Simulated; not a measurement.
# Ta2Se6Ag2, RPBE: a self-consistent calculation at fixed positions

Program: an electronic-structure code (development build), plane waves with its own PAW datasets. The cell is a known structure type with other elements put in, then strained and with its atoms displaced. It was generated, and needn't be a real material.

## Input

Lengths are in Å, energies in eV and positions fractional. Keys for the starting density, mixing and convergence are left out.

```yaml
crystal:
  lattice:
    - [3.49569, 0.02309, 0.004867]
    - [1.699754, -7.308335, -0.014453]
    - [-0.011173, -0.018612, -8.09244]
  atoms:
    - { symbol: Ta, position: [0.240892, 0.481968, 0.750162] }
    - { symbol: Ta, position: [0.702247, 0.524634, 0.27219] }
    - { symbol: Se, position: [0.842646, 0.223163, 0.744239] }
    - { symbol: Se, position: [0.129851, 0.786339, 0.242617] }
    - { symbol: Ag, position: [0.993474, 0.006469, 0.515123] }
    - { symbol: Ag, position: [0.970098, 0.012055, 0.957549] }
    - { symbol: Se, position: [0.65966, 0.657838, 0.578727] }
    - { symbol: Se, position: [0.370244, 0.325912, 0.094578] }
    - { symbol: Se, position: [0.346125, 0.353551, 0.424679] }
    - { symbol: Se, position: [0.66748, 0.668624, 0.910886] }
kpoints:
  mp_grid: { grid: [5, 3, 3], shift: [0.0, 0.5, 0.5] }
magnetization:
  spin_polarized: false
scf:
  occupations: { method: cold, width: 0.1028 }
  lower_state_search: "off"
hamiltonian:
  pseudopotentials: { kind: paw }
  xc: rpbe
basis:
  ecutwfc: 420
```

## Result

- Free energy: -67940.0357 eV per cell, -6794.0036 eV per atom (its zero depends on the PAW datasets)
- Energy extrapolated to zero smearing: -67940.0355 eV per cell
- Valence electrons: 160
- k-points at the start of the run: 23
- Spin: not polarised

Electrons near each atom are the smooth valence density's integral over a sphere (radii in Å: Ta 1.40, Se 1.40, Ag 1.40). The spheres may overlap, only waves up to 11 Å⁻¹ are summed, and the values aren't ionic charges.

| Atom | Electrons |
|---|---|
| Ta 1 | 11.33 |
| Ta 2 | 11.40 |
| Se 3 | 15.43 |
| Se 4 | 15.13 |
| Ag 5 | 18.00 |
| Ag 6 | 18.06 |
| Se 7 | 15.26 |
| Se 8 | 15.11 |
| Se 9 | 15.37 |
| Se 10 | 15.17 |

Long-wave Fourier components of the smooth valence density, as its integral over the cell times exp(-iG·r), in electrons:

| h k l | d, Å | Re | Im |
|---|---|---|---|
| 0 0 1 | 8.092 | -3.40 | 6.34 |
| 0 1 0 | 7.319 | -12.7 | -1.38 |
| 0 1 1 | 5.441 | 10.5 | 5.13 |
| 0 1 -1 | 5.416 | -2.41 | -5.12 |
| 0 0 2 | 4.046 | 10.0 | 4.41 |
| 0 2 0 | 3.660 | -0.24 | -2.53 |
| 0 1 2 | 3.548 | 20.8 | 0.29 |
| 0 1 -2 | 3.534 | 26.5 | -2.47 |
| 1 0 0 | 3.410 | 13.0 | 5.92 |
| 1 1 0 | 3.390 | 29.6 | 4.14 |
| 0 2 1 | 3.340 | 21.0 | 2.91 |
| 0 2 -1 | 3.329 | -31.8 | -5.62 |
| 1 0 -1 | 3.147 | 23.0 | -5.39 |
| 1 0 1 | 3.138 | -23.6 | 8.53 |

This state isn't known to be the ground state.
